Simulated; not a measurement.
# Be4Li4P4, r2SCAN: a self-consistent calculation at fixed positions

Program: an electronic-structure code (development build), plane waves with its own PAW datasets. The cell is a known structure type with other elements put in, at an estimated volume, with no exact symmetry. It was generated, and needn't be a real material.

## Input

Lengths are in Å, energies in eV and positions fractional. Keys for the starting density, mixing and convergence are left out.

```yaml
crystal:
  lattice:
    - [3.6459222, -0.02524143, -6.07523563]
    - [-0.02345196, 3.6338665, 0.00107247]
    - [3.66628399, -0.0216635, 6.08744584]
  atoms:
    - { symbol: Be, position: [0.976165, 0.035314, 0.948686] }
    - { symbol: Be, position: [0.542148, 0.013848, 0.528434] }
    - { symbol: Be, position: [0.256299, 0.446313, 0.206349] }
    - { symbol: Be, position: [0.774155, 0.605692, 0.748442] }
    - { symbol: Li, position: [0.425924, 0.059104, 0.076037] }
    - { symbol: Li, position: [0.898369, 0.082478, 0.568105] }
    - { symbol: Li, position: [0.398438, 0.470715, 0.725416] }
    - { symbol: Li, position: [0.834974, 0.569506, 0.145216] }
    - { symbol: P, position: [0.175587, 0.960319, 0.391664] }
    - { symbol: P, position: [0.611395, 0.925414, 0.858063] }
    - { symbol: P, position: [0.121948, 0.529214, 0.9021] }
    - { symbol: P, position: [0.616442, 0.518082, 0.400071] }
kpoints:
  mp_grid: { grid: [3, 5, 3], shift: [0.5, 0.5, 0.5] }
magnetization:
  spin_polarized: false
scf:
  occupations: { method: gaussian, width: 0.0278 }
  lower_state_search: "off"
hamiltonian:
  pseudopotentials: { kind: paw }
  xc: r2scan
basis:
  ecutwfc: 500
```

## Result

- Free energy: -4235.1398 eV per cell, -352.9283 eV per atom (its zero depends on the PAW datasets)
- Energy extrapolated to zero smearing: -4235.1398 eV per cell
- Valence electrons: 40
- k-points at the start of the run: 23
- Spin: not polarised

Electrons near each atom are the smooth valence density's integral over a sphere (radii in Å: Be 1.31, Li 1.40, P 1.39). The spheres may overlap, only waves up to 11 Å⁻¹ are summed, and the values aren't ionic charges.

| Atom | Electrons |
|---|---|
| Be 1 | 2.07 |
| Be 2 | 2.26 |
| Be 3 | 2.23 |
| Be 4 | 2.38 |
| Li 5 | 2.78 |
| Li 6 | 2.86 |
| Li 7 | 3.09 |
| Li 8 | 2.78 |
| P 9 | 4.45 |
| P 10 | 4.85 |
| P 11 | 4.91 |
| P 12 | 4.79 |

Long-wave Fourier components of the smooth valence density, as the integral over the cell of the density times exp(-iG·r), in electrons:

| h k l | d, Å | Re | Im |
|---|---|---|---|
| 0 0 1 | 6.276 | 0.72 | 1.66 |
| 1 0 0 | 6.257 | -2.09 | 0.51 |
| 1 0 -1 | 6.081 | 3.46 | -0.50 |
| 1 0 1 | 3.656 | -0.50 | -1.82 |
| 0 1 0 | 3.634 | -0.36 | 1.34 |
| 1 0 -2 | 3.551 | 0.11 | 0.70 |
| 2 0 -1 | 3.541 | 1.03 | -1.58 |
| 0 1 -1 | 3.159 | -1.29 | 1.03 |
| 1 -1 0 | 3.158 | 1.18 | -0.41 |
| 0 0 2 | 3.138 | 1.27 | 2.30 |
| 0 1 1 | 3.130 | -1.27 | 1.04 |
| 2 0 0 | 3.129 | 0.64 | -0.85 |
| 1 1 0 | 3.127 | -1.45 | -0.20 |
| 1 -1 -1 | 3.120 | 2.27 | 0.60 |

This state isn't known to be the ground state.
